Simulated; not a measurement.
# Ba2Fe4S6, a composed functional: a self-consistent calculation at fixed positions

Program: an electronic-structure code (development build), plane waves with its own PAW datasets. The cell is strained, with displaced atoms. It was generated, and needn't be a real material.

## Input

Lengths are in Å, energies in eV and positions fractional. Keys for the starting density, mixing and convergence are left out.

```yaml
crystal:
  lattice:
    - [4.334124, 5.533549, -0.000372]
    - [4.332904, -5.532594, 0.000171]
    - [0.000121, 0.000256, -5.214928]
  atoms:
    - { symbol: Ba, position: [0.716878, 0.315717, 0.769639] }
    - { symbol: Ba, position: [0.275727, 0.665551, 0.23327] }
    - { symbol: Fe, position: [0.871733, 0.863706, 0.929671] }
    - { symbol: Fe, position: [0.158921, 0.172597, 0.4959] }
    - { symbol: Fe, position: [0.119162, 0.133489, 0.029236] }
    - { symbol: Fe, position: [0.878933, 0.837737, 0.462997] }
    - { symbol: S, position: [0.580922, 0.852357, 0.774152] }
    - { symbol: S, position: [0.385121, 0.167155, 0.26499] }
    - { symbol: S, position: [0.835888, 0.569521, 0.241298] }
    - { symbol: S, position: [0.183337, 0.469685, 0.728915] }
    - { symbol: S, position: [0.12314, 0.89407, 0.718876] }
    - { symbol: S, position: [0.887384, 0.110836, 0.301017] }
kpoints:
  mp_grid: { grid: [3, 3, 4], shift: [0.5, 0.5, 0.5] }
magnetization:
  spin_polarized: false
scf:
  occupations: { method: fermi_dirac, width: 0.0338 }
  lower_state_search: "off"
hamiltonian:
  pseudopotentials: { kind: paw }
  xc: { exchange: { rpbe: 0.82, b88: 0.18 }, correlation: pbe }
basis:
  ecutwfc: 420
```

## Result

- Free energy: -35307.5091 eV per cell, -2942.2924 eV per atom (its zero depends on the PAW datasets)
- Energy extrapolated to zero smearing: -35307.4862 eV per cell
- Valence electrons: 120
- k-points at the start of the run: 18
- Spin: not polarised

Electrons near each atom are the smooth valence density's integral over a sphere (radii in Å: Ba 1.40, Fe 1.40, S 1.32). The spheres may overlap, only waves up to 11 Å⁻¹ are summed, and the values aren't ionic charges.

| Atom | Electrons |
|---|---|
| Ba 1 | 7.36 |
| Ba 2 | 7.40 |
| Fe 3 | 16.20 |
| Fe 4 | 16.49 |
| Fe 5 | 16.13 |
| Fe 6 | 16.31 |
| S 7 | 5.32 |
| S 8 | 5.60 |
| S 9 | 5.41 |
| S 10 | 5.31 |
| S 11 | 5.80 |
| S 12 | 5.80 |

Long-wave Fourier components of the smooth valence density, as its integral over the cell times exp(-iG·r), in electrons:

| h k l | d, Å | Re | Im |
|---|---|---|---|
| 1 0 0 | 6.824 | 41.1 | -3.16 |
| 0 1 0 | 6.823 | 31.1 | 0.09 |
| 1 -1 0 | 5.533 | 45.8 | -1.44 |
| 0 0 1 | 5.215 | -2.10 | -0.04 |
| 1 1 0 | 4.333 | -5.40 | 2.62 |
| 1 0 1 | 4.144 | -7.66 | 1.55 |
| 1 0 -1 | 4.143 | 6.22 | 4.56 |
| 0 1 -1 | 4.143 | 5.13 | 0.06 |
| 0 1 1 | 4.143 | -1.09 | 2.46 |
| 1 -1 1 | 3.795 | -3.75 | 0.41 |
| 1 -1 -1 | 3.795 | -0.07 | 4.40 |
| 2 0 0 | 3.412 | -12.8 | 1.54 |
| 0 2 0 | 3.411 | -16.3 | -0.89 |
| 2 -1 0 | 3.394 | 40.8 | -3.91 |

This state isn't known to be the ground state.
